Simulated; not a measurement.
# Ca2Zn2Os2, HSE06: a self-consistent calculation at fixed positions

Program: an electronic-structure code (development build), plane waves with its own PAW datasets. The cell is a known structure type with other elements put in, then strained and with its atoms displaced. It was generated, and needn't be a real material.

## Input

Lengths are in Å, energies in eV and positions fractional. Keys for the starting density, mixing and convergence are left out.

```yaml
crystal:
  lattice:
    - [4.307648, -0.086127, -0.005919]
    - [-2.228412, 3.753792, -0.015618]
    - [-0.0097, -0.035153, 7.090563]
  atoms:
    - { symbol: Ca, position: [0.983981, 0.986992, 0.248706] }
    - { symbol: Ca, position: [0.987456, 0.001542, 0.737765] }
    - { symbol: Zn, position: [0.311003, 0.647704, 0.042325] }
    - { symbol: Zn, position: [0.666111, 0.332945, 0.551516] }
    - { symbol: Os, position: [0.322977, 0.636725, 0.462204] }
    - { symbol: Os, position: [0.660795, 0.34448, 0.965477] }
kpoints:
  mp_grid: { grid: [3, 3, 2], shift: [0, 0, 0] }
magnetization:
  spin_polarized: false
scf:
  occupations: { method: cold, width: 0.0552 }
hamiltonian:
  pseudopotentials: { kind: paw }
  xc: hse06
basis:
  ecutwfc: 420
```

## Result

The hybrid ran on the mesh above. Its free energy and density were then corrected to a 5×5×3 mesh, by adding the change that a PBE run showed between the two meshes.

- Free energy: -33040.8985 eV per cell, -5506.8164 eV per atom (its zero depends on the PAW datasets)
- Valence electrons: 76
- k-points at the start of the run: 10
- Spin: not polarised

Electrons near each atom are the smooth valence density's integral over a sphere (radii in Å: Ca 1.40, Zn 1.40, Os 1.40). The spheres may overlap, only waves up to 11 Å⁻¹ are summed, and the values aren't ionic charges.

| Atom | Electrons |
|---|---|
| Ca 1 | 8.62 |
| Ca 2 | 8.62 |
| Zn 3 | 11.59 |
| Zn 4 | 11.58 |
| Os 5 | 14.84 |
| Os 6 | 14.82 |

Long-wave Fourier components of the smooth valence density, as its integral over the cell times exp(-iG·r), in electrons:

| h k l | d, Å | Re | Im |
|---|---|---|---|
| 0 0 1 | 7.090 | -0.35 | 0.31 |
| 1 -1 0 | 3.790 | -5.15 | 0.70 |
| 0 1 0 | 3.708 | -10.5 | -0.94 |
| 1 0 0 | 3.660 | -5.78 | 0.04 |
| 0 0 2 | 3.545 | 21.6 | -1.99 |
| 1 -1 1 | 3.346 | 7.43 | -3.63 |
| 1 -1 -1 | 3.339 | -9.08 | -3.20 |
| 0 1 -1 | 3.300 | -8.91 | -1.58 |
| 0 1 1 | 3.273 | 7.91 | -0.86 |
| 1 0 -1 | 3.262 | 8.10 | 2.28 |
| 1 0 1 | 3.242 | -8.55 | 0.94 |
| 1 -1 2 | 2.592 | -22.6 | 0.61 |
| 1 -1 -2 | 2.586 | -20.8 | -1.07 |
| 0 1 -2 | 2.575 | -24.1 | -0.68 |

This state isn't known to be the ground state.
